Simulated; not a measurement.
# Rh4Na4O6, PBE: a self-consistent calculation at fixed positions

Program: an electronic-structure code (development build), plane waves with its own PAW datasets. The cell is a known structure type with other elements put in, then strained and with its atoms displaced. It was generated, and needn't be a real material.

## Input

Lengths are in Å, energies in eV and positions fractional. Keys for the starting density, mixing and convergence are left out.

```yaml
crystal:
  lattice:
    - [5.785892, 0.065467, -0.09414]
    - [0.066952, 6.03873, 0.02366]
    - [-2.791339, -0.00988, 5.278958]
  atoms:
    - { symbol: Rh, position: [0.33953, 0.123524, 0.078831] }
    - { symbol: Rh, position: [0.661654, 0.623954, 0.427491] }
    - { symbol: Rh, position: [0.666804, 0.874034, 0.936188] }
    - { symbol: Rh, position: [0.325876, 0.381792, 0.564482] }
    - { symbol: Na, position: [0.155434, 0.843316, 0.417992] }
    - { symbol: Na, position: [0.845313, 0.343862, 0.080523] }
    - { symbol: Na, position: [0.853921, 0.149927, 0.592632] }
    - { symbol: Na, position: [0.151721, 0.648356, 0.909257] }
    - { symbol: O, position: [0.373224, 0.420794, 0.24629] }
    - { symbol: O, position: [0.619797, 0.926019, 0.245783] }
    - { symbol: O, position: [0.636604, 0.569363, 0.758541] }
    - { symbol: O, position: [0.363299, 0.072378, 0.739037] }
    - { symbol: O, position: [0.003941, 0.994455, 0.003283] }
    - { symbol: O, position: [0.003351, 0.501385, 0.502785] }
kpoints:
  mp_grid: { grid: [4, 3, 4], shift: [0.5, 0.5, 0.0] }
magnetization:
  spin_polarized: false
scf:
  occupations: { method: fermi_dirac }
  lower_state_search: "off"
hamiltonian:
  pseudopotentials: { kind: paw }
  xc: pbe
basis:
  ecutwfc: 420
```

## Result

- Free energy: -34952.2106 eV per cell, -2496.5865 eV per atom (its zero depends on the PAW datasets)
- Energy extrapolated to zero smearing: -34952.0296 eV per cell
- Valence electrons: 140
- k-points at the start of the run: 24
- Spin: not polarised

Electrons near each atom are the smooth valence density's integral over a sphere (radii in Å: Rh 1.40, Na 1.40, O 0.95). The spheres may overlap, only waves up to 11 Å⁻¹ are summed, and the values aren't ionic charges.

| Atom | Electrons |
|---|---|
| Rh 1 | 16.78 |
| Rh 2 | 16.62 |
| Rh 3 | 16.63 |
| Rh 4 | 16.71 |
| Na 5 | 8.47 |
| Na 6 | 8.47 |
| Na 7 | 8.41 |
| Na 8 | 8.46 |
| O 9 | 5.68 |
| O 10 | 5.73 |
| O 11 | 5.65 |
| O 12 | 5.65 |
| O 13 | 5.70 |
| O 14 | 5.75 |

Long-wave Fourier components of the smooth valence density, as its integral over the cell times exp(-iG·r), in electrons:

| h k l | d, Å | Re | Im |
|---|---|---|---|
| 0 1 0 | 6.037 | -0.53 | 0.53 |
| 0 0 1 | 5.233 | 0.06 | -1.00 |
| 1 0 0 | 5.070 | -14.5 | -0.87 |
| 1 0 -1 | 5.057 | -0.26 | -0.17 |
| 0 1 1 | 3.971 | 28.0 | -0.82 |
| 0 1 -1 | 3.938 | 28.6 | 0.87 |
| 1 1 0 | 3.929 | -18.1 | -0.18 |
| 1 1 -1 | 3.906 | -7.42 | -1.08 |
| 1 -1 -1 | 3.848 | -6.44 | 0.08 |
| 1 -1 0 | 3.838 | 17.2 | 0.65 |
| 0 2 0 | 3.019 | 11.8 | 0.08 |
| 1 0 1 | 2.991 | -0.90 | 4.55 |
| 1 0 -2 | 2.983 | 24.2 | 0.50 |
| 2 0 -1 | 2.893 | 0.31 | 1.54 |

This state isn't known to be the ground state.
